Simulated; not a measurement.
# Ba5Cd2Sb4O2, r2SCAN: a self-consistent calculation at fixed positions

Program: an electronic-structure code (development build), plane waves with its own PAW datasets. The cell is a known structure type with other elements put in, at an estimated volume, with no exact symmetry. It was generated, and needn't be a real material.

## Input

Lengths are in Å, energies in eV and positions fractional. Keys for the starting density, mixing and convergence are left out.

```yaml
crystal:
  lattice:
    - [0.05434354, 4.65472807, 0.0181743]
    - [8.29556761, -2.23226708, 0.04035733]
    - [-0.35762485, 2.29030746, -8.69832478]
  atoms:
    - { symbol: Ba, position: [0.045543, 0.343708, 0.295019] }
    - { symbol: Ba, position: [0.950432, 0.655808, 0.7144] }
    - { symbol: Ba, position: [0.292982, 0.95292, 0.354031] }
    - { symbol: Ba, position: [0.711774, 0.04446, 0.652338] }
    - { symbol: Ba, position: [0.998456, 0.002732, 0.009233] }
    - { symbol: Cd, position: [0.259266, 0.396738, 0.874287] }
    - { symbol: Cd, position: [0.718969, 0.591182, 0.121] }
    - { symbol: Sb, position: [0.375774, 0.723442, 0.987552] }
    - { symbol: Sb, position: [0.642357, 0.277708, 0.013082] }
    - { symbol: Sb, position: [0.417349, 0.358526, 0.572807] }
    - { symbol: Sb, position: [0.588214, 0.633081, 0.440015] }
    - { symbol: O, position: [0.123145, 0.946603, 0.687383] }
    - { symbol: O, position: [0.882675, 0.052388, 0.296874] }
kpoints:
  mp_grid: { grid: [4, 2, 2], shift: [0.5, 0.5, 0.0] }
magnetization:
  spin_polarized: false
scf:
  occupations: { method: fermi_dirac, width: 0.1444 }
  lower_state_search: "off"
hamiltonian:
  pseudopotentials: { kind: paw }
  xc: r2scan
basis:
  ecutwfc: 500
```

## Result

- Free energy: -73505.1269 eV per cell, -5654.2405 eV per atom (its zero depends on the PAW datasets)
- Energy extrapolated to zero smearing: -73505.1110 eV per cell
- Valence electrons: 162
- k-points at the start of the run: 8
- Spin: not polarised

Electrons near each atom are the smooth valence density's integral over a sphere (radii in Å: Ba 1.40, Cd 1.40, Sb 1.40, O 0.95). The spheres may overlap, only waves up to 11 Å⁻¹ are summed, and the values aren't ionic charges.

| Atom | Electrons |
|---|---|
| Ba 1 | 7.48 |
| Ba 2 | 7.49 |
| Ba 3 | 7.43 |
| Ba 4 | 7.46 |
| Ba 5 | 7.49 |
| Cd 6 | 18.91 |
| Cd 7 | 18.89 |
| Sb 8 | 13.35 |
| Sb 9 | 13.37 |
| Sb 10 | 13.38 |
| Sb 11 | 13.35 |
| O 12 | 5.68 |
| O 13 | 5.69 |

Long-wave Fourier components of the smooth valence density, as its integral over the cell times exp(-iG·r), in electrons:

| h k l | d, Å | Re | Im |
|---|---|---|---|
| 0 0 1 | 8.705 | 19.5 | 1.02 |
| 0 1 0 | 8.311 | -27.2 | -1.60 |
| 0 1 -1 | 6.167 | -20.7 | 0.08 |
| 0 1 1 | 5.867 | -4.12 | -1.21 |
| 1 0 0 | 4.386 | -17.4 | 1.04 |
| 0 0 2 | 4.352 | 22.6 | -2.10 |
| 1 0 1 | 4.342 | 25.1 | 1.37 |
| 1 -1 1 | 4.322 | -13.4 | 2.23 |
| 1 -1 0 | 4.310 | 30.7 | 0.60 |
| 0 2 0 | 4.155 | 5.05 | 0.78 |
| 0 1 -2 | 3.937 | -19.8 | 1.68 |
| 0 2 -1 | 3.825 | 9.86 | 2.27 |
| 0 1 2 | 3.779 | -8.28 | 0.78 |
| 0 2 1 | 3.679 | -32.1 | -2.19 |

This state isn't known to be the ground state.
